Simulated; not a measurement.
# O3F2, r2SCAN: a self-consistent calculation at fixed positions

Program: an electronic-structure code (development build), plane waves with its own PAW datasets. The cell is a known structure type with other elements put in, then strained and with its atoms displaced. It was generated, and needn't be a real material.

## Input

Lengths are in Å, energies in eV and positions fractional. Keys for the starting density, mixing and convergence are left out.

```yaml
crystal:
  lattice:
    - [3.303632, 0.005569, 0.050862]
    - [-1.646993, 2.745057, -0.052788]
    - [0.078902, -0.049005, 5.276849]
  atoms:
    - { symbol: O, position: [0.311885, 0.682445, 0.652303] }
    - { symbol: O, position: [0.612815, 0.226242, 0.342649] }
    - { symbol: O, position: [0.971734, 0.924477, 0.993462] }
    - { symbol: F, position: [0.337227, 0.64947, 0.211111] }
    - { symbol: F, position: [0.616093, 0.240921, 0.72481] }
kpoints:
  mp_grid: { grid: [6, 7, 4], shift: [0.0, 0.5, 0.0] }
magnetization:
  spin_polarized: false
scf:
  occupations: { method: fermi_dirac }
  lower_state_search: "off"
hamiltonian:
  pseudopotentials: { kind: paw }
  xc: r2scan
basis:
  ecutwfc: 500
```

## Result

- Free energy: -3301.0168 eV per cell, -660.2034 eV per atom (its zero depends on the PAW datasets)
- Energy extrapolated to zero smearing: -3300.9019 eV per cell
- Valence electrons: 32
- k-points at the start of the run: 86
- Spin: not polarised

Electrons near each atom are the smooth valence density's integral over a sphere (radii in Å: O 0.95, F 0.96). The spheres may overlap, only waves up to 11 Å⁻¹ are summed, and the values aren't ionic charges.

| Atom | Electrons |
|---|---|
| O 1 | 5.22 |
| O 2 | 5.13 |
| O 3 | 5.09 |
| F 4 | 6.42 |
| F 5 | 6.52 |

Long-wave Fourier components of the smooth valence density, as its integral over the cell times exp(-iG·r), in electrons:

| h k l | d, Å | Re | Im |
|---|---|---|---|
| 0 0 1 | 5.274 | -0.07 | 0.22 |
| 1 0 0 | 2.835 | -7.00 | -1.38 |
| 1 -1 0 | 2.826 | -7.42 | 0.24 |
| 0 1 0 | 2.748 | -0.35 | 0.50 |
| 0 0 2 | 2.637 | -7.85 | -3.49 |
| 1 -1 1 | 2.529 | 9.99 | -0.85 |
| 1 0 1 | 2.514 | 3.55 | 0.07 |
| 1 0 -1 | 2.481 | 8.16 | -0.34 |
| 0 1 -1 | 2.456 | 0.52 | 1.97 |
| 1 -1 -1 | 2.454 | 3.05 | 1.41 |
| 0 1 1 | 2.418 | 5.42 | 4.64 |
| 1 -1 2 | 1.964 | 12.1 | 0.25 |
| 1 0 2 | 1.947 | 3.40 | 2.09 |
| 0 1 -2 | 1.921 | -0.53 | -0.22 |

This state isn't known to be the ground state.
